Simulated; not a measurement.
# Rb2KF6V, PBE: a self-consistent calculation at fixed positions

Program: an electronic-structure code (development build), plane waves with its own PAW datasets. The cell is strained, with displaced atoms. It was generated, and needn't be a real material.

## Input

Lengths are in Å, energies in eV and positions fractional. Keys for the starting density, mixing and convergence are left out.

```yaml
crystal:
  lattice:
    - [0.011998, 4.397022, 4.38099]
    - [4.372184, 0.02235, 4.370639]
    - [4.430983, 4.445469, -0.036449]
  atoms:
    - { symbol: Rb, position: [0.246204, 0.269145, 0.189525] }
    - { symbol: Rb, position: [0.758704, 0.703169, 0.748704] }
    - { symbol: K, position: [0.518407, 0.467863, 0.50735] }
    - { symbol: F, position: [0.785319, 0.229359, 0.227607] }
    - { symbol: F, position: [0.234433, 0.801309, 0.208098] }
    - { symbol: F, position: [0.215782, 0.751277, 0.784461] }
    - { symbol: F, position: [0.762686, 0.224935, 0.794706] }
    - { symbol: F, position: [0.236499, 0.205483, 0.775837] }
    - { symbol: F, position: [0.877683, 0.754614, 0.193887] }
    - { symbol: V, position: [0.021382, 0.059831, 0.950764] }
kpoints:
  mp_grid: { grid: [4, 4, 4], shift: [0.0, 0.0, 0.0] }
magnetization:
  spin_polarized: false
scf:
  occupations: { method: fermi_dirac }
  lower_state_search: "off"
hamiltonian:
  pseudopotentials: { kind: paw }
  xc: pbe
basis:
  ecutwfc: 420
```

## Result

- Free energy: -15843.7678 eV per cell, -1584.3768 eV per atom (its zero depends on the PAW datasets)
- Energy extrapolated to zero smearing: -15843.6096 eV per cell
- Valence electrons: 82
- k-points at the start of the run: 36
- Spin: not polarised

Electrons near each atom are the smooth valence density's integral over a sphere (radii in Å: Rb 1.40, K 1.40, F 0.96, V 1.40). The spheres may overlap, only waves up to 11 Å⁻¹ are summed, and the values aren't ionic charges.

| Atom | Electrons |
|---|---|
| Rb 1 | 7.47 |
| Rb 2 | 7.46 |
| K 3 | 8.00 |
| F 4 | 6.72 |
| F 5 | 6.69 |
| F 6 | 6.69 |
| F 7 | 6.75 |
| F 8 | 6.90 |
| F 9 | 6.70 |
| V 10 | 13.78 |

Long-wave Fourier components of the smooth valence density, as its integral over the cell times exp(-iG·r), in electrons:

| h k l | d, Å | Re | Im |
|---|---|---|---|
| 0 0 1 | 5.136 | 14.7 | 4.02 |
| 1 1 1 | 5.079 | 9.40 | -3.04 |
| 1 0 0 | 5.061 | 13.3 | -2.56 |
| 0 1 0 | 5.045 | 6.27 | -5.20 |
| 1 0 1 | 4.410 | 17.8 | -5.22 |
| 0 1 1 | 4.395 | 17.6 | -1.69 |
| 1 1 0 | 4.394 | 18.7 | -2.94 |
| 1 1 2 | 3.138 | 11.2 | 5.39 |
| 1 0 -1 | 3.124 | 14.4 | -2.19 |
| 0 1 -1 | 3.122 | 10.7 | -3.40 |
| 2 1 1 | 3.103 | 14.8 | 3.81 |
| 1 2 1 | 3.091 | 10.1 | -2.99 |
| 1 -1 0 | 3.088 | 9.59 | -5.79 |
| 1 0 2 | 2.676 | -4.38 | 3.30 |

This state isn't known to be the ground state.
